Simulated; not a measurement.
# Rh4S8, a composed functional: a self-consistent calculation at fixed positions

Program: an electronic-structure code (development build), plane waves with its own PAW datasets. The cell is a known structure type with other elements put in, then strained and with its atoms displaced. It was generated, and needn't be a real material.

## Input

Lengths are in Å, energies in eV and positions fractional. Keys for the starting density, mixing and convergence are left out.

```yaml
crystal:
  lattice:
    - [5.572509, 0.170223, -0.239775]
    - [0.170223, 5.739526, -0.010746]
    - [-0.239775, -0.010746, 5.737686]
  atoms:
    - { symbol: Rh, position: [0.992926, 0.000685, 0.001186] }
    - { symbol: Rh, position: [0.492214, 0.995807, 0.499264] }
    - { symbol: Rh, position: [0.498774, 0.494976, 0.99714] }
    - { symbol: Rh, position: [0.99709, 0.499971, 0.505502] }
    - { symbol: S, position: [0.392798, 0.388914, 0.398538] }
    - { symbol: S, position: [0.11619, 0.604263, 0.891383] }
    - { symbol: S, position: [0.890832, 0.10723, 0.612243] }
    - { symbol: S, position: [0.606019, 0.888946, 0.11287] }
    - { symbol: S, position: [0.611063, 0.608494, 0.610369] }
    - { symbol: S, position: [0.887087, 0.395312, 0.11819] }
    - { symbol: S, position: [0.10837, 0.886544, 0.38512] }
    - { symbol: S, position: [0.39205, 0.111702, 0.884345] }
kpoints:
  mp_grid: { grid: [3, 3, 3], shift: [0.0, 0.0, 0.5] }
magnetization:
  spin_polarized: false
scf:
  occupations: { method: fermi_dirac }
  lower_state_search: "off"
hamiltonian:
  pseudopotentials: { kind: paw }
  xc:
    exchange: { pbe: { weight: 1.0, kappa: 0.745, mu: 0.1552 } }
    correlation: lyp
basis:
  ecutwfc: 420
```

## Result

- Free energy: -32528.0607 eV per cell, -2710.6717 eV per atom (its zero depends on the PAW datasets)
- Energy extrapolated to zero smearing: -32527.9318 eV per cell
- Valence electrons: 116
- k-points at the start of the run: 14
- Spin: not polarised

Electrons near each atom are the smooth valence density's integral over a sphere (radii in Å: Rh 1.40, S 1.32). The spheres may overlap, only waves up to 11 Å⁻¹ are summed, and the values aren't ionic charges.

| Atom | Electrons |
|---|---|
| Rh 1 | 16.52 |
| Rh 2 | 16.62 |
| Rh 3 | 16.65 |
| Rh 4 | 16.57 |
| S 5 | 5.57 |
| S 6 | 5.60 |
| S 7 | 5.54 |
| S 8 | 5.57 |
| S 9 | 5.61 |
| S 10 | 5.58 |
| S 11 | 5.58 |
| S 12 | 5.58 |

Long-wave Fourier components of the smooth valence density, as its integral over the cell times exp(-iG·r), in electrons:

| h k l | d, Å | Re | Im |
|---|---|---|---|
| 0 1 0 | 5.732 | -0.27 | -0.09 |
| 0 0 1 | 5.722 | -0.27 | 0.59 |
| 1 0 0 | 5.550 | -0.26 | 0.08 |
| 1 0 -1 | 4.164 | -0.28 | 0.87 |
| 1 1 0 | 4.112 | 0.03 | -0.04 |
| 0 1 1 | 4.050 | 0.38 | -1.45 |
| 0 1 -1 | 4.049 | -0.36 | 0.16 |
| 1 -1 0 | 3.873 | -0.05 | -0.29 |
| 1 0 1 | 3.826 | 0.26 | 0.59 |
| 1 1 -1 | 3.443 | 36.4 | 2.19 |
| 1 -1 -1 | 3.299 | 35.5 | 0.80 |
| 1 1 1 | 3.245 | 34.8 | 1.65 |
| 1 -1 1 | 3.123 | 34.0 | 0.99 |
| 0 2 0 | 2.866 | 44.9 | 1.15 |

This state isn't known to be the ground state.
